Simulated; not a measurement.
# PdTe, PBE: a self-consistent calculation at fixed positions

Program: an electronic-structure code (development build), plane waves with its own PAW datasets. The cell is a known structure type with other elements put in, at an estimated volume. It was generated, and needn't be a real material.

## Input

Lengths are in Å, energies in eV and positions fractional. Keys for the starting density, mixing and convergence are left out.

```yaml
crystal:
  lattice:
    - [0.0, 3.04103776, 3.04103776]
    - [3.04103776, 0.0, 3.04103776]
    - [3.04103776, 3.04103776, 0.0]
  atoms:
    - { symbol: Pd, position: [0.0, 0.0, 0.0] }
    - { symbol: Te, position: [0.25, 0.25, 0.25] }
kpoints:
  mp_grid: { grid: [5, 5, 5], shift: [0.0, 0.0, 0.0] }
magnetization:
  spin_polarized: false
scf:
  occupations: { method: fermi_dirac }
  lower_state_search: "off"
hamiltonian:
  pseudopotentials: { kind: paw }
  xc: pbe
basis:
  ecutwfc: 420
```

## Result

- Free energy: -13953.1164 eV per cell, -6976.5582 eV per atom (its zero depends on the PAW datasets)
- Energy extrapolated to zero smearing: -13953.0801 eV per cell
- Valence electrons: 34
- k-points at the start of the run: 10
- Spin: not polarised

Electrons near each atom are the smooth valence density's integral over a sphere (radii in Å: Pd 1.40, Te 1.40). The spheres may overlap, only waves up to 11 Å⁻¹ are summed, and the values aren't ionic charges.

| Atom | Electrons |
|---|---|
| Pd 1 | 17.30 |
| Te 2 | 14.11 |

Long-wave Fourier components of the smooth valence density, as its integral over the cell times exp(-iG·r), in electrons:

| h k l | d, Å | Re | Im |
|---|---|---|---|
| 0 0 1 | 3.511 | 13.0 | -10.5 |
| 0 1 0 | 3.511 | 13.0 | -10.5 |
| 1 0 0 | 3.511 | 13.0 | -10.5 |
| 1 1 1 | 3.511 | 13.0 | 10.5 |
| 0 1 1 | 3.041 | 2.30 | 0.00 |
| 1 0 1 | 3.041 | 2.30 | 0.00 |
| 1 1 0 | 3.041 | 2.30 | 0.00 |
| 1 2 1 | 2.150 | 14.8 | 0.00 |
| 2 1 1 | 2.150 | 14.8 | 0.00 |
| 0 1 -1 | 2.150 | 14.8 | 0.00 |
| 1 0 -1 | 2.150 | 14.8 | 0.00 |
| 1 1 2 | 2.150 | 14.8 | 0.00 |
| 1 -1 0 | 2.150 | 14.8 | 0.00 |
| 0 1 2 | 1.834 | 6.41 | 5.28 |

This state isn't known to be the ground state.
